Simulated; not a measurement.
# F2S2Tm2, a composed functional: a self-consistent calculation at fixed positions

Program: an electronic-structure code (development build), plane waves with its own PAW datasets. The cell is a known structure type with other elements put in, at an estimated volume. It was generated, and needn't be a real material.

## Input

Lengths are in Å, energies in eV and positions fractional. Keys for the starting density, mixing and convergence are left out.

```yaml
crystal:
  lattice:
    - [3.793439, 0.0, 0.0]
    - [0.0, 3.793439, 0.0]
    - [0.0, 0.0, 6.63141]
  atoms:
    - { symbol: F, position: [0.75, 0.25, 0.0] }
    - { symbol: F, position: [0.25, 0.75, 0.0] }
    - { symbol: S, position: [0.25, 0.25, 0.6496] }
    - { symbol: S, position: [0.75, 0.75, 0.3504] }
    - { symbol: Tm, position: [0.25, 0.25, 0.23031] }
    - { symbol: Tm, position: [0.75, 0.75, 0.76969] }
kpoints:
  mp_grid: { grid: [5, 5, 3], shift: [0.5, 0.5, 0.0] }
magnetization:
  spin_polarized: false
scf:
  occupations: { method: fermi_dirac }
  lower_state_search: "off"
hamiltonian:
  pseudopotentials: { kind: paw }
  xc:
    exchange: { pbe: { weight: 1.0, kappa: 0.799, mu: 0.1824 } }
    correlation: lyp
basis:
  ecutwfc: 420
```

## Result

- Free energy: -29117.6558 eV per cell, -4852.9426 eV per atom (its zero depends on the PAW datasets)
- Energy extrapolated to zero smearing: -29117.2424 eV per cell
- Valence electrons: 72
- k-points at the start of the run: 12
- Spin: not polarised

Electrons near each atom are the smooth valence density's integral over a sphere (radii in Å: F 0.96, S 1.32, Tm 1.40). The spheres may overlap, only waves up to 11 Å⁻¹ are summed, and the values aren't ionic charges.

| Atom | Electrons |
|---|---|
| F 1 | 6.72 |
| F 2 | 6.72 |
| S 3 | 5.39 |
| S 4 | 5.39 |
| Tm 5 | 20.79 |
| Tm 6 | 20.79 |

Long-wave Fourier components of the smooth valence density, as the integral over the cell of the density times exp(-iG·r), in electrons:

| h k l | d, Å | Re | Im |
|---|---|---|---|
| 0 0 1 | 6.631 | 12.4 | 0.00 |
| 0 0 2 | 3.316 | -22.6 | 0.00 |
| 0 1 1 | 3.293 | -27.8 | 0.00 |
| 0 1 -1 | 3.293 | 27.8 | 0.00 |
| 1 0 1 | 3.293 | -27.8 | 0.00 |
| 1 0 -1 | 3.293 | 27.8 | 0.00 |
| 1 1 0 | 2.682 | -23.3 | 0.00 |
| 1 -1 0 | 2.682 | 23.3 | 0.00 |
| 0 1 2 | 2.497 | -10.3 | 0.00 |
| 0 1 -2 | 2.497 | 10.3 | 0.00 |
| 1 0 2 | 2.497 | -10.3 | 0.00 |
| 1 0 -2 | 2.497 | 10.3 | 0.00 |
| 1 1 1 | 2.487 | 8.48 | 0.00 |
| 1 1 -1 | 2.487 | 8.48 | 0.00 |

This state isn't known to be the ground state. Spin polarisation was switched off, and a magnetic state may lie much lower.
